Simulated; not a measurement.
# Sn2N4S4C4, a composed functional: a self-consistent calculation at fixed positions

Program: an electronic-structure code (development build), plane waves with its own PAW datasets. The cell is strained, with displaced atoms. It was generated, and needn't be a real material.

## Input

Lengths are in Å, energies in eV and positions fractional. Keys for the starting density, mixing and convergence are left out.

```yaml
crystal:
  lattice:
    - [5.785613, 0.005091, 0.004068]
    - [-0.287692, 5.044495, 0.01812]
    - [1.936094, 1.411014, 10.280271]
  atoms:
    - { symbol: Sn, position: [0.190742, 0.175939, 0.254342] }
    - { symbol: Sn, position: [0.819651, 0.828383, 0.744697] }
    - { symbol: "N", position: [0.768117, 0.083514, 0.910941] }
    - { symbol: "N", position: [0.233709, 0.913516, 0.097031] }
    - { symbol: "N", position: [0.408159, 0.852746, 0.342447] }
    - { symbol: "N", position: [0.587888, 0.130881, 0.647792] }
    - { symbol: S, position: [0.84634, 0.737537, 0.405979] }
    - { symbol: S, position: [0.144127, 0.264367, 0.598614] }
    - { symbol: C, position: [0.596989, 0.826958, 0.374896] }
    - { symbol: C, position: [0.393594, 0.191956, 0.626209] }
    - { symbol: C, position: [0.749895, 0.213105, 0.998525] }
    - { symbol: C, position: [0.243797, 0.779925, 0.996711] }
    - { symbol: S, position: [0.718661, 0.389994, 0.129454] }
    - { symbol: S, position: [0.272219, 0.630561, 0.875608] }
kpoints:
  mp_grid: { grid: [3, 4, 2], shift: [0.0, 0.5, 0.5] }
magnetization:
  spin_polarized: false
scf:
  occupations: { method: fermi_dirac }
  lower_state_search: "off"
hamiltonian:
  pseudopotentials: { kind: paw }
  xc: { exchange: { b88: 0.51, pbe: 0.49 }, correlation: lyp }
basis:
  ecutwfc: 420
```

## Result

- Free energy: -18224.6129 eV per cell, -1301.7581 eV per atom (its zero depends on the PAW datasets)
- Energy extrapolated to zero smearing: -18224.6129 eV per cell
- Valence electrons: 88
- k-points at the start of the run: 12
- Spin: not polarised

Electrons near each atom are the smooth valence density's integral over a sphere (radii in Å: Sn 1.40, N 1.02, S 1.32, C 1.06). The spheres may overlap, only waves up to 11 Å⁻¹ are summed, and the values aren't ionic charges.

| Atom | Electrons |
|---|---|
| Sn 1 | 11.98 |
| Sn 2 | 11.95 |
| N 3 | 5.29 |
| N 4 | 5.03 |
| N 5 | 5.24 |
| N 6 | 5.18 |
| S 7 | 5.66 |
| S 8 | 5.74 |
| C 9 | 4.72 |
| C 10 | 4.70 |
| C 11 | 4.62 |
| C 12 | 4.47 |
| S 13 | 5.44 |
| S 14 | 5.77 |

Long-wave Fourier components of the smooth valence density, as its integral over the cell times exp(-iG·r), in electrons:

| h k l | d, Å | Re | Im |
|---|---|---|---|
| 0 0 1 | 10.274 | 2.62 | -0.31 |
| 1 0 0 | 5.668 | 1.25 | -0.42 |
| 1 0 1 | 5.426 | -12.9 | 0.96 |
| 0 0 2 | 5.137 | -12.3 | -0.43 |
| 0 1 0 | 4.995 | 20.0 | 0.54 |
| 0 1 1 | 4.761 | -8.13 | 0.75 |
| 1 0 -1 | 4.601 | 18.6 | -1.36 |
| 0 1 -1 | 4.265 | 4.77 | -0.06 |
| 1 0 2 | 4.235 | -7.26 | 1.01 |
| 1 -1 0 | 3.909 | 5.68 | -0.11 |
| 0 1 2 | 3.860 | -24.4 | 0.12 |
| 1 -1 1 | 3.683 | -18.0 | -0.25 |
| 1 1 1 | 3.667 | -4.94 | 0.30 |
| 1 -1 -1 | 3.624 | -5.63 | -0.42 |

This state isn't known to be the ground state.
